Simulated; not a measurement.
# Ba2V2P2F2, PBE with spin-orbit coupling: a self-consistent calculation at fixed positions

Program: an electronic-structure code (development build), plane waves with its own PAW datasets. The cell is a known structure type with other elements put in, at an estimated volume. It was generated, and needn't be a real material.

## Input

Lengths are in Å, energies in eV and positions fractional. Keys for the starting density, mixing and convergence are left out.

```yaml
crystal:
  lattice:
    - [4.113541, 0.0, 0.0]
    - [0.0, 4.113541, 0.0]
    - [0.0, 0.0, 9.360044]
  atoms:
    - { symbol: Ba, position: [0.25, 0.25, 0.33177] }
    - { symbol: Ba, position: [0.75, 0.75, 0.66823] }
    - { symbol: V, position: [0.25, 0.75, 0.0], spin: 2, spin_axis: [0.0, 0.0, 1.0] }
    - { symbol: V, position: [0.75, 0.25, 0.0], spin: -2, spin_axis: [0.0, 0.0, 1.0] }
    - { symbol: P, position: [0.75, 0.75, 0.1491] }
    - { symbol: P, position: [0.25, 0.25, 0.8509] }
    - { symbol: F, position: [0.25, 0.75, 0.5] }
    - { symbol: F, position: [0.75, 0.25, 0.5] }
kpoints:
  mp_grid: { grid: [5, 5, 2], shift: [0.5, 0.5, 0.5] }
magnetization:
  noncollinear: true
  spin_orbit: true
scf:
  occupations: { method: fermi_dirac, width: 0.1297 }
hamiltonian:
  pseudopotentials: { kind: paw_fr }
  xc: pbe
basis:
  ecutwfc: 420
```

## Result

- Free energy: -20871.5686 eV per cell, -2608.9461 eV per atom (its zero depends on the PAW datasets)
- Energy extrapolated to zero smearing: -20871.4372 eV per cell
- Valence electrons: 70
- k-points at the start of the run: 9
- Spin: spinor wavefunctions
- Total spin moment of the cell: about (0.0, 0.0, 0.0) μB

Electrons near each atom are the smooth valence density's integral over a sphere (radii in Å: Ba 1.40, V 1.40, P 1.39, F 0.96). The spheres may overlap, only waves up to 11 Å⁻¹ are summed, and the values aren't ionic charges. The spin moments are the program's own, under a smooth weight round each atom that overlaps its neighbours', so an atom can show some of a neighbour's spin and they needn't add up to the total.

| Atom | Electrons | Spin moment (x, y, z), μB |
|---|---|---|
| Ba 1 | 7.41 | 0.00, 0.00, 0.00 |
| Ba 2 | 7.41 | 0.00, 0.00, 0.00 |
| V 3 | 12.18 | 0.00, 0.00, 1.03 |
| V 4 | 12.18 | 0.00, 0.00, -1.03 |
| P 5 | 4.69 | 0.00, 0.00, 0.00 |
| P 6 | 4.69 | 0.00, 0.00, 0.00 |
| F 7 | 6.72 | 0.00, 0.00, 0.00 |
| F 8 | 6.72 | 0.00, 0.00, 0.00 |

Long-wave Fourier components of the smooth valence density, as its integral over the cell times exp(-iG·r), in electrons:

| h k l | d, Å | Re | Im |
|---|---|---|---|
| 0 0 1 | 9.360 | 7.72 | 0.00 |
| 0 0 2 | 4.680 | 25.6 | 0.00 |
| 0 1 1 | 3.766 | -4.16 | 0.00 |
| 0 1 -1 | 3.766 | 4.16 | 0.00 |
| 1 0 1 | 3.766 | -4.16 | 0.00 |
| 1 0 -1 | 3.766 | 4.16 | 0.00 |
| 0 0 3 | 3.120 | 9.41 | 0.00 |
| 0 1 2 | 3.090 | 9.91 | 0.00 |
| 0 1 -2 | 3.090 | -9.91 | 0.00 |
| 1 0 2 | 3.090 | 9.91 | 0.00 |
| 1 0 -2 | 3.090 | -9.91 | 0.00 |
| 1 1 0 | 2.909 | 17.2 | 0.00 |
| 1 -1 0 | 2.909 | -17.2 | 0.00 |
| 1 1 1 | 2.778 | 6.23 | 0.00 |

This state isn't known to be the ground state.
